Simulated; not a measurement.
# Cu4S8Tm4, PBE: a self-consistent calculation at fixed positions

Program: an electronic-structure code (development build), plane waves with its own PAW datasets. The cell matches entry 7221519 of the Crystallography Open Database, at 0.985 times its volume per atom.

## Input

Lengths are in Å, energies in eV and positions fractional. Keys for the starting density, mixing and convergence are left out.

```yaml
crystal:
  lattice:
    - [13.19078, 0.0, 0.0]
    - [0.0, 3.918141, 0.0]
    - [0.0, 0.0, 6.221824]
  atoms:
    - { symbol: Cu, position: [0.4456, 0.25, 0.3921] }
    - { symbol: Cu, position: [0.0544, 0.75, 0.8921] }
    - { symbol: Cu, position: [0.9456, 0.25, 0.1079] }
    - { symbol: Cu, position: [0.5544, 0.75, 0.6079] }
    - { symbol: S, position: [0.4611, 0.25, 0.7607] }
    - { symbol: S, position: [0.0389, 0.75, 0.2607] }
    - { symbol: S, position: [0.9611, 0.25, 0.7393] }
    - { symbol: S, position: [0.5389, 0.75, 0.2393] }
    - { symbol: S, position: [0.2917, 0.25, 0.2287] }
    - { symbol: S, position: [0.2083, 0.75, 0.7287] }
    - { symbol: S, position: [0.7917, 0.25, 0.2713] }
    - { symbol: S, position: [0.7083, 0.75, 0.7713] }
    - { symbol: Tm, position: [0.13466, 0.25, 0.49373] }
    - { symbol: Tm, position: [0.36534, 0.75, 0.99373] }
    - { symbol: Tm, position: [0.63466, 0.25, 0.00627] }
    - { symbol: Tm, position: [0.86534, 0.75, 0.50627] }
kpoints:
  mp_grid: { grid: [2, 5, 3], shift: [0.5, 0.5, 0.5] }
magnetization:
  spin_polarized: false
scf:
  occupations: { method: fermi_dirac }
  lower_state_search: "off"
hamiltonian:
  pseudopotentials: { kind: paw }
  xc: pbe
basis:
  ecutwfc: 420
```

## Result

- Free energy: -85381.9608 eV per cell, -5336.3726 eV per atom (its zero depends on the PAW datasets)
- Energy extrapolated to zero smearing: -85381.1471 eV per cell
- Valence electrons: 216
- k-points at the start of the run: 6
- Spin: not polarised

Electrons near each atom are the smooth valence density's integral over a sphere (radii in Å: Cu 1.40, S 1.32, Tm 1.40). The spheres may overlap, only waves up to 11 Å⁻¹ are summed, and the values aren't ionic charges.

| Atom | Electrons |
|---|---|
| Cu 1 | 18.58 |
| Cu 2 | 18.58 |
| Cu 3 | 18.58 |
| Cu 4 | 18.58 |
| S 5 | 5.46 |
| S 6 | 5.46 |
| S 7 | 5.46 |
| S 8 | 5.46 |
| S 9 | 5.48 |
| S 10 | 5.48 |
| S 11 | 5.48 |
| S 12 | 5.48 |
| Tm 13 | 20.92 |
| Tm 14 | 20.92 |
| Tm 15 | 20.92 |
| Tm 16 | 20.92 |

Long-wave Fourier components of the smooth valence density, as the integral over the cell of the density times exp(-iG·r), in electrons:

| h k l | d, Å | Re | Im |
|---|---|---|---|
| 2 0 0 | 6.595 | 45.2 | 0.00 |
| 1 0 1 | 5.627 | -4.06 | 0.00 |
| 1 0 -1 | 5.627 | -4.06 | 0.00 |
| 2 0 1 | 4.526 | 24.1 | 0.00 |
| 2 0 -1 | 4.526 | -24.1 | 0.00 |
| 3 0 1 | 3.591 | 82.5 | 0.00 |
| 3 0 -1 | 3.591 | 82.5 | 0.00 |
| 2 1 0 | 3.369 | -15.6 | 0.00 |
| 2 -1 0 | 3.369 | 15.6 | 0.00 |
| 0 1 1 | 3.316 | -40.5 | 0.00 |
| 0 1 -1 | 3.316 | 40.5 | 0.00 |
| 4 0 0 | 3.298 | -39.1 | 0.00 |
| 1 1 1 | 3.216 | 62.7 | 0.00 |
| 1 1 -1 | 3.216 | 62.7 | 0.00 |

This state isn't known to be the ground state. Spin polarisation was switched off, and a magnetic state may lie much lower.
